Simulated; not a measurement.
# Cm4O4, a composed functional: a self-consistent calculation at fixed positions

Program: an electronic-structure code (development build), plane waves with its own PAW datasets. The cell is strained, with displaced atoms. It was generated, and needn't be a real material.

## Input

Lengths are in Å, energies in eV and positions fractional. Keys for the starting density, mixing and convergence are left out.

```yaml
crystal:
  lattice:
    - [-2.401686, 5.179184, 2.613088]
    - [2.706931, -2.430397, 5.213033]
    - [2.678748, 2.662941, 0.130364]
  atoms:
    - { symbol: Cm, position: [0.986353, 0.003657, 0.013805], spin: 7.0 }
    - { symbol: Cm, position: [0.999371, 0.49814, 0.492369], spin: 7.0 }
    - { symbol: Cm, position: [0.49295, 0.749596, 0.748466], spin: 7.0 }
    - { symbol: Cm, position: [0.490202, 0.259368, 0.25274], spin: 7.0 }
    - { symbol: O, position: [0.24767, 0.366019, 0.873022] }
    - { symbol: O, position: [0.262223, 0.883604, 0.36056] }
    - { symbol: O, position: [0.742202, 0.115834, 0.629385] }
    - { symbol: O, position: [0.748363, 0.63817, 0.107444] }
kpoints:
  mp_grid: { grid: [3, 3, 5], shift: [0.0, 0.5, 0.5] }
magnetization:
  spin_polarized: true
scf:
  occupations: { method: fermi_dirac }
hamiltonian:
  pseudopotentials: { kind: paw }
  xc: { exchange: r2scan, correlation: pbesol }
basis:
  ecutwfc: 500
```

## Result

- Free energy: -67154.2066 eV per cell, -8394.2758 eV per atom (its zero depends on the PAW datasets)
- Energy extrapolated to zero smearing: -67154.1482 eV per cell
- Valence electrons: 96
- k-points at the start of the run: 23
- Spin: collinear
- Total spin moment of the cell: about 0.1 μB

Electrons near each atom are the smooth valence density's integral over a sphere (radii in Å: Cm 1.40, O 0.95). The spheres may overlap, only waves up to 11 Å⁻¹ are summed, and the values aren't ionic charges. The spin moments are the program's own, from other spheres that don't overlap.

| Atom | Electrons | Spin moment, μB |
|---|---|---|
| Cm 1 | 15.36 | 6.54 |
| Cm 2 | 15.36 | 6.63 |
| Cm 3 | 15.36 | -6.56 |
| Cm 4 | 15.37 | -6.54 |
| O 5 | 5.65 | 0.00 |
| O 6 | 5.63 | 0.00 |
| O 7 | 5.64 | 0.00 |
| O 8 | 5.64 | 0.00 |

Long-wave Fourier components of the smooth valence density, as the integral over the cell of the density times exp(-iG·r), in electrons:

| h k l | d, Å | Re | Im |
|---|---|---|---|
| 0 1 0 | 6.257 | 0.05 | -0.38 |
| 1 0 0 | 5.857 | -0.68 | -0.23 |
| 1 -1 0 | 4.681 | 1.40 | 1.98 |
| 1 1 0 | 3.961 | -0.86 | 0.50 |
| 1 0 1 | 3.626 | -0.23 | -0.20 |
| 0 0 1 | 3.552 | 0.43 | -1.29 |
| 0 1 1 | 3.250 | 0.17 | 0.17 |
| 1 1 1 | 3.154 | 21.8 | 0.07 |
| 0 2 0 | 3.129 | -0.23 | 0.94 |
| 1 -1 1 | 3.122 | 0.62 | -0.84 |
| 1 -2 0 | 2.972 | 19.8 | 2.93 |
| 0 1 -1 | 2.950 | 19.9 | 0.72 |
| 2 0 0 | 2.928 | 19.4 | 3.67 |
| 2 -1 0 | 2.839 | -0.98 | 2.05 |

This state isn't known to be the ground state. An open f shell has many self-consistent states, and a run often ends in a higher one.
